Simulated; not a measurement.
# Os4Sb12, PBE: a self-consistent calculation at fixed positions

Program: an electronic-structure code (development build), plane waves with its own PAW datasets. The cell is a known structure type with other elements put in, then strained and with its atoms displaced. It was generated, and needn't be a real material.

## Input

Lengths are in Å, energies in eV and positions fractional. Keys for the starting density, mixing and convergence are left out.

```yaml
crystal:
  lattice:
    - [-4.416323, 4.49435, 4.396909]
    - [4.560545, -4.602394, 4.649175]
    - [4.545528, 4.731599, -4.504954]
  atoms:
    - { symbol: Os, position: [0.496982, 0.495466, 0.504606] }
    - { symbol: Os, position: [0.994772, 0.994752, 0.496625] }
    - { symbol: Os, position: [0.494135, 0.004939, 0.009145] }
    - { symbol: Os, position: [0.997459, 0.508365, 0.998676] }
    - { symbol: Sb, position: [0.495006, 0.140224, 0.346339] }
    - { symbol: Sb, position: [0.803013, 0.144518, 0.654918] }
    - { symbol: Sb, position: [0.503419, 0.848274, 0.641307] }
    - { symbol: Sb, position: [0.206359, 0.867901, 0.356875] }
    - { symbol: Sb, position: [0.347738, 0.48642, 0.138403] }
    - { symbol: Sb, position: [0.672081, 0.805727, 0.162296] }
    - { symbol: Sb, position: [0.650653, 0.504328, 0.843417] }
    - { symbol: Sb, position: [0.347288, 0.195958, 0.855593] }
    - { symbol: Sb, position: [0.144084, 0.338811, 0.485936] }
    - { symbol: Sb, position: [0.149373, 0.658035, 0.789234] }
    - { symbol: Sb, position: [0.8579, 0.648003, 0.510987] }
    - { symbol: Sb, position: [0.849936, 0.353363, 0.203879] }
kpoints:
  mp_grid: { grid: [3, 3, 3], shift: [0.0, 0.5, 0.0] }
magnetization:
  spin_polarized: false
scf:
  occupations: { method: fermi_dirac }
  lower_state_search: "off"
hamiltonian:
  pseudopotentials: { kind: paw }
  xc: pbe
basis:
  ecutwfc: 420
```

## Result

- Free energy: -123347.7758 eV per cell, -7709.2360 eV per atom (its zero depends on the PAW datasets)
- Energy extrapolated to zero smearing: -123347.5710 eV per cell
- Valence electrons: 244
- k-points at the start of the run: 14
- Spin: not polarised

Electrons near each atom are the smooth valence density's integral over a sphere (radii in Å: Os 1.40, Sb 1.40). The spheres may overlap, only waves up to 11 Å⁻¹ are summed, and the values aren't ionic charges.

| Atom | Electrons |
|---|---|
| Os 1 | 15.13 |
| Os 2 | 15.21 |
| Os 3 | 15.05 |
| Os 4 | 14.98 |
| Sb 5 | 13.39 |
| Sb 6 | 13.34 |
| Sb 7 | 13.30 |
| Sb 8 | 13.39 |
| Sb 9 | 13.28 |
| Sb 10 | 13.31 |
| Sb 11 | 13.35 |
| Sb 12 | 13.33 |
| Sb 13 | 13.34 |
| Sb 14 | 13.35 |
| Sb 15 | 13.38 |
| Sb 16 | 13.31 |

Long-wave Fourier components of the smooth valence density, as its integral over the cell times exp(-iG·r), in electrons:

| h k l | d, Å | Re | Im |
|---|---|---|---|
| 0 0 1 | 6.572 | -19.8 | -0.67 |
| 0 1 -1 | 6.536 | -15.7 | 1.11 |
| 0 1 0 | 6.520 | -14.3 | -0.59 |
| 1 -1 0 | 6.386 | -15.0 | -4.37 |
| 1 0 0 | 6.378 | -15.4 | 0.23 |
| 1 0 -1 | 6.312 | -17.2 | -0.88 |
| 1 -1 1 | 4.611 | -30.0 | -2.66 |
| 1 -1 -1 | 4.550 | -30.9 | -1.99 |
| 1 1 -1 | 4.520 | -31.8 | -1.99 |
| 0 1 -2 | 3.791 | -17.4 | -2.82 |
| 0 1 1 | 3.781 | -18.6 | -4.65 |
| 1 0 1 | 3.770 | -14.9 | -0.25 |
| 0 2 -1 | 3.760 | -19.4 | -0.05 |
| 1 -2 1 | 3.759 | -19.0 | -2.49 |

This state isn't known to be the ground state.
